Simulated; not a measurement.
# Sb4Se4I4, r2SCAN: a self-consistent calculation at fixed positions

Program: an electronic-structure code (development build), plane waves with its own PAW datasets. The cell is a crystal's, with a point defect. It was generated, and needn't be a real material.

## Input

Lengths are in Å, energies in eV and positions fractional. Keys for the starting density, mixing and convergence are left out.

```yaml
crystal:
  lattice:
    - [8.565028, -0.001259, 0.000514]
    - [-0.000597, 4.0649, -0.004068]
    - [0.000615, -0.010262, 10.235155]
  atoms:
    - { symbol: Sb, position: [0.117633, 0.250232, 0.126784] }
    - { symbol: Sb, position: [0.386078, 0.742268, 0.626563] }
    - { symbol: Se, position: [0.6155, 0.253768, 0.374645] }
    - { symbol: Sb, position: [0.882137, 0.757647, 0.865439] }
    - { symbol: Se, position: [0.83474, 0.245487, 0.0452] }
    - { symbol: Sb, position: [0.66651, 0.741357, 0.544772] }
    - { symbol: Se, position: [0.338749, 0.256551, 0.454545] }
    - { symbol: Se, position: [0.1659, 0.746234, 0.951866] }
    - { symbol: I, position: [0.520809, 0.265861, 0.828831] }
    - { symbol: I, position: [0.983336, 0.744667, 0.321998] }
    - { symbol: I, position: [0.016766, 0.255019, 0.673576] }
    - { symbol: I, position: [0.487788, 0.756572, 0.174048] }
kpoints:
  mp_grid: { grid: [2, 5, 2], shift: [0.0, 0.0, 0.5] }
magnetization:
  spin_polarized: false
scf:
  occupations: { method: fermi_dirac }
  lower_state_search: "off"
hamiltonian:
  pseudopotentials: { kind: paw }
  xc: r2scan
basis:
  ecutwfc: 500
```

## Result

- Free energy: -78022.7127 eV per cell, -6501.8927 eV per atom (its zero depends on the PAW datasets)
- Energy extrapolated to zero smearing: -78022.7100 eV per cell
- Valence electrons: 192
- k-points at the start of the run: 10
- Spin: not polarised

Electrons near each atom are the smooth valence density's integral over a sphere (radii in Å: Sb 1.40, Se 1.40, I 1.40). The spheres may overlap, only waves up to 11 Å⁻¹ are summed, and the values aren't ionic charges.

| Atom | Electrons |
|---|---|
| Sb 1 | 12.95 |
| Sb 2 | 13.13 |
| Se 3 | 14.89 |
| Sb 4 | 12.95 |
| Se 5 | 15.04 |
| Sb 6 | 13.16 |
| Se 7 | 14.94 |
| Se 8 | 15.05 |
| I 9 | 15.08 |
| I 10 | 15.10 |
| I 11 | 15.11 |
| I 12 | 15.09 |

Long-wave Fourier components of the smooth valence density, as the integral over the cell of the density times exp(-iG·r), in electrons:

| h k l | d, Å | Re | Im |
|---|---|---|---|
| 0 0 1 | 10.235 | 0.26 | -0.83 |
| 1 0 0 | 8.565 | -0.97 | 0.90 |
| 1 0 1 | 6.569 | 28.8 | 1.85 |
| 1 0 -1 | 6.568 | 27.1 | -1.17 |
| 0 0 2 | 5.118 | 10.3 | 2.64 |
| 1 0 2 | 4.393 | -13.0 | -4.19 |
| 1 0 -2 | 4.393 | 10.4 | 0.57 |
| 2 0 0 | 4.282 | 31.4 | -1.07 |
| 0 1 0 | 4.065 | -2.91 | -3.42 |
| 2 0 1 | 3.951 | -12.3 | -2.04 |
| 2 0 -1 | 3.950 | 8.92 | -0.80 |
| 0 1 -1 | 3.780 | 4.08 | 4.22 |
| 0 1 1 | 3.775 | -0.16 | 1.36 |
| 1 -1 0 | 3.673 | -1.43 | -1.65 |

This state isn't known to be the ground state.
